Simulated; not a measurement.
# Pt4Tb4Sn4, a composed functional: a self-consistent calculation at fixed positions

Program: an electronic-structure code (development build), plane waves with its own PAW datasets. The cell is a known structure type with other elements put in, at an estimated volume. It was generated, and needn't be a real material.

## Input

Lengths are in Å, energies in eV and positions fractional. Keys for the starting density, mixing and convergence are left out.

```yaml
crystal:
  lattice:
    - [7.299675, 0.0, 0.0]
    - [0.0, 4.500375, 0.0]
    - [0.0, 0.0, 7.773033]
  atoms:
    - { symbol: Pt, position: [0.7073, 0.25, 0.5897] }
    - { symbol: Pt, position: [0.7927, 0.75, 0.0897] }
    - { symbol: Pt, position: [0.2073, 0.25, 0.9103] }
    - { symbol: Pt, position: [0.2927, 0.75, 0.4103] }
    - { symbol: Tb, position: [0.4948, 0.25, 0.1921] }
    - { symbol: Tb, position: [0.0052, 0.75, 0.6921] }
    - { symbol: Tb, position: [0.9948, 0.25, 0.3079] }
    - { symbol: Tb, position: [0.5052, 0.75, 0.8079] }
    - { symbol: Sn, position: [0.8219, 0.25, 0.9212] }
    - { symbol: Sn, position: [0.6781, 0.75, 0.4212] }
    - { symbol: Sn, position: [0.3219, 0.25, 0.5788] }
    - { symbol: Sn, position: [0.1781, 0.75, 0.0788] }
kpoints:
  mp_grid: { grid: [3, 4, 3], shift: [0.5, 0.5, 0.5] }
magnetization:
  spin_polarized: false
scf:
  occupations: { method: fermi_dirac }
  lower_state_search: "off"
hamiltonian:
  pseudopotentials: { kind: paw }
  xc: { exchange: { pbe: 0.33, rpbe: 0.67 }, correlation: pbe }
basis:
  ecutwfc: 420
```

## Result

- Free energy: -114044.6573 eV per cell, -9503.7214 eV per atom (its zero depends on the PAW datasets)
- Energy extrapolated to zero smearing: -114043.0063 eV per cell
- Valence electrons: 204
- k-points at the start of the run: 8
- Spin: not polarised

Electrons near each atom are the smooth valence density's integral over a sphere (radii in Å: Pt 1.40, Tb 1.40, Sn 1.40). The spheres may overlap, only waves up to 11 Å⁻¹ are summed, and the values aren't ionic charges.

| Atom | Electrons |
|---|---|
| Pt 1 | 17.14 |
| Pt 2 | 17.14 |
| Pt 3 | 17.14 |
| Pt 4 | 17.14 |
| Tb 5 | 16.90 |
| Tb 6 | 16.90 |
| Tb 7 | 16.90 |
| Tb 8 | 16.90 |
| Sn 9 | 12.53 |
| Sn 10 | 12.53 |
| Sn 11 | 12.53 |
| Sn 12 | 12.53 |

Long-wave Fourier components of the smooth valence density, as its integral over the cell times exp(-iG·r), in electrons:

| h k l | d, Å | Re | Im |
|---|---|---|---|
| 1 0 1 | 5.321 | 8.84 | 0.00 |
| 1 0 -1 | 5.321 | 8.84 | 0.00 |
| 0 1 1 | 3.895 | -4.41 | 0.00 |
| 0 1 -1 | 3.895 | 4.41 | 0.00 |
| 0 0 2 | 3.886 | 3.15 | 0.00 |
| 2 0 0 | 3.650 | -14.3 | 0.00 |
| 1 1 1 | 3.436 | -11.6 | 0.00 |
| 1 1 -1 | 3.436 | -11.6 | 0.00 |
| 1 -1 1 | 3.436 | 11.6 | 0.00 |
| 1 -1 -1 | 3.436 | 11.6 | 0.00 |
| 1 0 2 | 3.431 | 14.0 | 0.00 |
| 1 0 -2 | 3.431 | -14.0 | 0.00 |
| 2 0 1 | 3.304 | 2.72 | 0.00 |
| 2 0 -1 | 3.304 | -2.72 | 0.00 |

This state isn't known to be the ground state.
